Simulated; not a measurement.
# LiBiI6, HSE06: a self-consistent calculation at fixed positions

Program: an electronic-structure code (development build), plane waves with its own PAW datasets. The cell is a known structure type with other elements put in, at an estimated volume. It was generated, and needn't be a real material.

## Input

Lengths are in Å, energies in eV and positions fractional. Keys for the starting density, mixing and convergence are left out.

```yaml
crystal:
  lattice:
    - [7.348227, 0.0, 0.0]
    - [-3.674114, 6.363755, 0.0]
    - [0.0, -4.242499, 6.614015]
  atoms:
    - { symbol: Li, position: [0.5, 0.0, 0.5] }
    - { symbol: Bi, position: [0.0, 0.0, 0.0] }
    - { symbol: I, position: [0.399, 0.214, 0.24] }
    - { symbol: I, position: [0.026, 0.425, 0.24] }
    - { symbol: I, position: [0.815, 0.841, 0.24] }
    - { symbol: I, position: [0.601, 0.786, 0.76] }
    - { symbol: I, position: [0.974, 0.575, 0.76] }
    - { symbol: I, position: [0.185, 0.159, 0.76] }
kpoints:
  mp_grid: { grid: [2, 2, 2], shift: [0, 0, 0] }
magnetization:
  spin_polarized: false
scf:
  occupations: { method: fermi_dirac, width: 0.0605 }
hamiltonian:
  pseudopotentials: { kind: paw }
  xc: hse06
basis:
  ecutwfc: 420
```

## Result

The hybrid ran on the mesh above. Its free energy and density were then corrected to a 3×4×3 mesh, by adding the change that a PBE run showed between the two meshes.

- Free energy: -57710.5027 eV per cell, -7213.8128 eV per atom (its zero depends on the PAW datasets)
- Valence electrons: 120
- k-points at the start of the run: 4
- Spin: not polarised

Electrons near each atom are the smooth valence density's integral over a sphere (radii in Å: Li 1.40, Bi 1.40, I 1.40). The spheres may overlap, only waves up to 11 Å⁻¹ are summed, and the values aren't ionic charges.

| Atom | Electrons |
|---|---|
| Li 1 | 2.16 |
| Bi 2 | 13.03 |
| I 3 | 15.16 |
| I 4 | 15.16 |
| I 5 | 15.16 |
| I 6 | 15.16 |
| I 7 | 15.16 |
| I 8 | 15.16 |

Long-wave Fourier components of the smooth valence density, as its integral over the cell times exp(-iG·r), in electrons:

| h k l | d, Å | Re | Im |
|---|---|---|---|
| 0 0 1 | 6.614 | 16.0 | 0.00 |
| 0 1 -1 | 6.060 | 27.0 | 0.00 |
| 1 -1 0 | 6.060 | 27.0 | 0.00 |
| 1 0 0 | 6.060 | 27.0 | 0.00 |
| 0 1 0 | 5.356 | 10.3 | 0.00 |
| 1 0 -1 | 5.356 | 10.3 | 0.00 |
| 1 -1 1 | 5.356 | 10.3 | 0.00 |
| 1 -1 -1 | 3.912 | 16.4 | 0.00 |
| 0 1 -2 | 3.912 | 16.4 | 0.00 |
| 1 0 1 | 3.912 | 16.4 | 0.00 |
| 1 -2 1 | 3.674 | -19.9 | 0.00 |
| 1 1 -1 | 3.674 | -19.9 | 0.00 |
| 2 -1 0 | 3.674 | -19.9 | 0.00 |
| 0 1 1 | 3.367 | -6.52 | 0.00 |

This state isn't known to be the ground state.
